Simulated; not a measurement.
# Sb4As2S4, r2SCAN: a self-consistent calculation at fixed positions

Program: an electronic-structure code (development build), plane waves with its own PAW datasets. The cell is a slab in vacuum. It was generated, and needn't be a real material.

## Input

Lengths are in Å, energies in eV and positions fractional. Keys for the starting density, mixing and convergence are left out.

```yaml
crystal:
  lattice:
    - [5.770034, 0.0, 0.0]
    - [0.418257, 11.607346, 0.0]
    - [0.0, 0.0, 10.861562]
  atoms:
    - { symbol: Sb, position: [0.632138, 0.79185, 0.170731] }
    - { symbol: Sb, position: [0.012505, 0.142096, 0.313203] }
    - { symbol: Sb, position: [0.222242, 0.586152, 0.041205] }
    - { symbol: Sb, position: [0.71147, 0.374837, 0.099456] }
    - { symbol: As, position: [0.724358, 0.979902, 0.023431] }
    - { symbol: As, position: [0.158264, 0.987883, 0.107158] }
    - { symbol: S, position: [0.030314, 0.738645, 0.240158] }
    - { symbol: S, position: [0.643026, 0.208422, 0.252212] }
    - { symbol: S, position: [0.5831, 0.538685, 0.31542] }
    - { symbol: S, position: [0.085622, 0.37376, 0.1722] }
kpoints:
  mp_grid: { grid: [3, 2, 1], shift: [0.5, 0.0, 0.0] }
magnetization:
  spin_polarized: false
scf:
  occupations: { method: fermi_dirac }
  lower_state_search: "off"
hamiltonian:
  pseudopotentials: { kind: paw }
  xc: r2scan
basis:
  ecutwfc: 500
```

## Result

- Free energy: -39341.9631 eV per cell, -3934.1963 eV per atom (its zero depends on the PAW datasets)
- Energy extrapolated to zero smearing: -39341.8444 eV per cell
- Valence electrons: 114
- k-points at the start of the run: 4
- Spin: not polarised

Electrons near each atom are the smooth valence density's integral over a sphere (radii in Å: Sb 1.40, As 1.40, S 1.32). The spheres may overlap, only waves up to 11 Å⁻¹ are summed, and the values aren't ionic charges.

| Atom | Electrons |
|---|---|
| Sb 1 | 12.87 |
| Sb 2 | 12.94 |
| Sb 3 | 12.70 |
| Sb 4 | 12.96 |
| As 5 | 13.69 |
| As 6 | 13.61 |
| S 7 | 5.06 |
| S 8 | 5.30 |
| S 9 | 4.88 |
| S 10 | 5.23 |

Long-wave Fourier components of the smooth valence density, as its integral over the cell times exp(-iG·r), in electrons:

| h k l | d, Å | Re | Im |
|---|---|---|---|
| 0 1 0 | 11.607 | 10.7 | 0.40 |
| 0 0 1 | 10.862 | 52.6 | -70.2 |
| 0 1 1 | 7.931 | 1.37 | 4.10 |
| 0 1 -1 | 7.931 | 7.64 | 15.9 |
| 0 2 0 | 5.804 | 13.5 | 0.22 |
| 1 0 0 | 5.766 | 9.90 | 12.9 |
| 0 0 2 | 5.431 | -0.61 | -36.6 |
| 1 1 0 | 5.240 | 17.0 | -4.53 |
| 0 2 1 | 5.119 | 21.2 | 19.6 |
| 0 2 -1 | 5.119 | 22.1 | 9.46 |
| 1 0 1 | 5.093 | 6.83 | -3.50 |
| 1 0 -1 | 5.093 | -10.2 | 13.0 |
| 1 -1 0 | 5.092 | 4.32 | 16.2 |
| 0 1 2 | 4.919 | 10.2 | 4.72 |

This state isn't known to be the ground state.
